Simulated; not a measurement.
# V2Si4H4, revPBE +U: a self-consistent calculation at fixed positions

Program: an electronic-structure code (development build), plane waves with its own PAW datasets. The cell is a known structure type with other elements put in, at an estimated volume. It was generated, and needn't be a real material.

## Input

Lengths are in Å, energies in eV and positions fractional. Keys for the starting density, mixing and convergence are left out.

```yaml
crystal:
  lattice:
    - [3.31652522, 0.0, 0.0]
    - [1.65826312, -5.96042804, 0.0]
    - [0.0, 0.0, -5.91530134]
  atoms:
    - { symbol: V, position: [0.182, 0.636, 0.75], spin: 2.0 }
    - { symbol: V, position: [0.818, 0.364, 0.25], spin: -2.0 }
    - { symbol: Si, position: [0.5583, 0.8834, 0.7466] }
    - { symbol: Si, position: [0.4417, 0.1166, 0.2466] }
    - { symbol: Si, position: [0.7994, 0.4012, 0.8033] }
    - { symbol: Si, position: [0.2006, 0.5988, 0.3033] }
    - { symbol: H, position: [0.5058, 0.9884, 0.5882] }
    - { symbol: H, position: [0.4942, 0.0116, 0.0882] }
    - { symbol: H, position: [0.9001, 0.1998, 0.8086] }
    - { symbol: H, position: [0.0999, 0.8002, 0.3086] }
kpoints:
  mp_grid: { grid: [6, 3, 3], shift: [0.5, 0.5, 0.5] }
magnetization:
  spin_polarized: true
scf:
  occupations: { method: fermi_dirac }
  lower_state_search: "off"
hamiltonian:
  pseudopotentials: { kind: paw }
  xc: revpbe
  hubbard:
    projectors: all-electron-ortho-atomic
    sites: [{ species: V, l: d, u_eff: 6.39 }]
basis:
  ecutwfc: 420
```

## Result

- Free energy: -8420.0973 eV per cell, -842.0097 eV per atom (its zero depends on the PAW datasets)
- Energy extrapolated to zero smearing: -8420.0656 eV per cell
- Valence electrons: 46
- k-points at the start of the run: 27
- Spin: collinear
- Total spin moment of the cell: about 0.0 μB

Electrons near each atom are the smooth valence density's integral over a sphere (radii in Å: V 1.40, Si 1.40, H 0.66). The spheres may overlap, only waves up to 11 Å⁻¹ are summed, and the values aren't ionic charges. The spin moments are the program's own, from other spheres that don't overlap.

| Atom | Electrons | Spin moment, μB |
|---|---|---|
| V 1 | 12.89 | 1.74 |
| V 2 | 12.89 | -1.74 |
| Si 3 | 4.08 | 0.00 |
| Si 4 | 4.08 | 0.00 |
| Si 5 | 4.17 | -0.01 |
| Si 6 | 4.17 | 0.01 |
| H 7 | 0.98 | 0.01 |
| H 8 | 0.98 | -0.01 |
| H 9 | 0.91 | 0.01 |
| H 10 | 0.91 | -0.01 |

Long-wave Fourier components of the smooth valence density, as its integral over the cell times exp(-iG·r), in electrons:

| h k l | d, Å | Re | Im |
|---|---|---|---|
| 0 1 0 | 5.960 | -13.1 | 0.00 |
| 0 1 1 | 4.199 | -14.5 | -1.55 |
| 0 1 -1 | 4.199 | 14.5 | -1.55 |
| 1 0 0 | 3.195 | 5.49 | 0.00 |
| 1 1 0 | 3.195 | 5.49 | 0.00 |
| 0 2 0 | 2.980 | -1.13 | 0.00 |
| 0 0 2 | 2.958 | -21.3 | 0.80 |
| 1 0 1 | 2.811 | 11.6 | 0.83 |
| 1 0 -1 | 2.811 | -11.6 | 0.83 |
| 1 1 1 | 2.811 | -11.6 | -0.83 |
| 1 1 -1 | 2.811 | 11.6 | -0.83 |
| 0 2 1 | 2.662 | 12.9 | 0.01 |
| 0 2 -1 | 2.662 | -12.9 | 0.01 |
| 0 1 2 | 2.649 | 10.5 | -1.92 |

This state isn't known to be the ground state.
